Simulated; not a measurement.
# Mn2Ta2, PBE with spin-orbit coupling: a self-consistent calculation at fixed positions

Program: an electronic-structure code (development build), plane waves with its own PAW datasets. The cell is a known structure type with other elements put in, at an estimated volume, with no exact symmetry. It was generated, and needn't be a real material.

## Input

Lengths are in Å, energies in eV and positions fractional. Keys for the starting density, mixing and convergence are left out.

```yaml
crystal:
  lattice:
    - [6.101946, -0.028526, 0.029492]
    - [-0.014263, 2.995733, 0.015741]
    - [0.014746, 0.015741, 3.000374]
  atoms:
    - { symbol: Mn, position: [0.4998615, 0.98432, 0.962239], spin: 2.99, spin_axis: [-0.39621, 0.76861, -0.50226] }
    - { symbol: Ta, position: [0.267725, 0.495364, 0.49105] }
    - { symbol: Mn, position: [0.9998615, 0.98432, 0.962239], spin: 2.99, spin_axis: [0.66621, -0.48702, 0.56478] }
    - { symbol: Ta, position: [0.767725, 0.495364, 0.49105] }
kpoints:
  mp_grid: { grid: [3, 6, 6], shift: [0.5, 0.5, 0.5] }
magnetization:
  noncollinear: true
  spin_orbit: true
scf:
  occupations: { method: fermi_dirac, width: 0.0607 }
hamiltonian:
  pseudopotentials: { kind: paw_fr }
  xc: pbe
basis:
  ecutwfc: 420
```

## Result

The moments were held by a constraint that the input above leaves out: spin_locking {"lock_directions": true}.

- Free energy: -27708.4113 eV per cell, -6927.1028 eV per atom (its zero depends on the PAW datasets)
- Energy extrapolated to zero smearing: -27708.3954 eV per cell
- Valence electrons: 56
- k-points at the start of the run: 108
- Spin: spinor wavefunctions, with every site's spin moment under 0.01 μB

Electrons near each atom are the smooth valence density's integral over a sphere (radii in Å: Mn 1.40, Ta 1.40). The spheres may overlap, only waves up to 11 Å⁻¹ are summed, and the values aren't ionic charges.

| Atom | Electrons |
|---|---|
| Mn 1 | 15.20 |
| Ta 2 | 11.57 |
| Mn 3 | 15.20 |
| Ta 4 | 11.57 |

Long-wave Fourier components of the smooth valence density, as its integral over the cell times exp(-iG·r), in electrons:

| h k l | d, Å | Re | Im |
|---|---|---|---|
| 2 0 0 | 3.051 | 8.06 | 3.05 |
| 0 0 1 | 3.000 | 7.19 | 4.22 |
| 0 1 0 | 2.995 | 7.67 | 1.69 |
| 2 0 1 | 2.150 | 23.3 | 2.50 |
| 2 -1 0 | 2.148 | 23.5 | -3.50 |
| 0 1 1 | 2.131 | 22.7 | 5.90 |
| 2 0 -1 | 2.129 | 22.9 | -5.83 |
| 2 1 0 | 2.127 | 23.3 | 0.11 |
| 0 1 -1 | 2.109 | 23.1 | -2.38 |
| 2 1 1 | 1.747 | 6.98 | 4.87 |
| 2 -1 -1 | 1.747 | 7.19 | -2.63 |
| 2 -1 1 | 1.746 | 7.62 | 2.73 |
| 2 1 -1 | 1.724 | 7.64 | -0.51 |
| 4 0 0 | 1.525 | 13.5 | -1.41 |
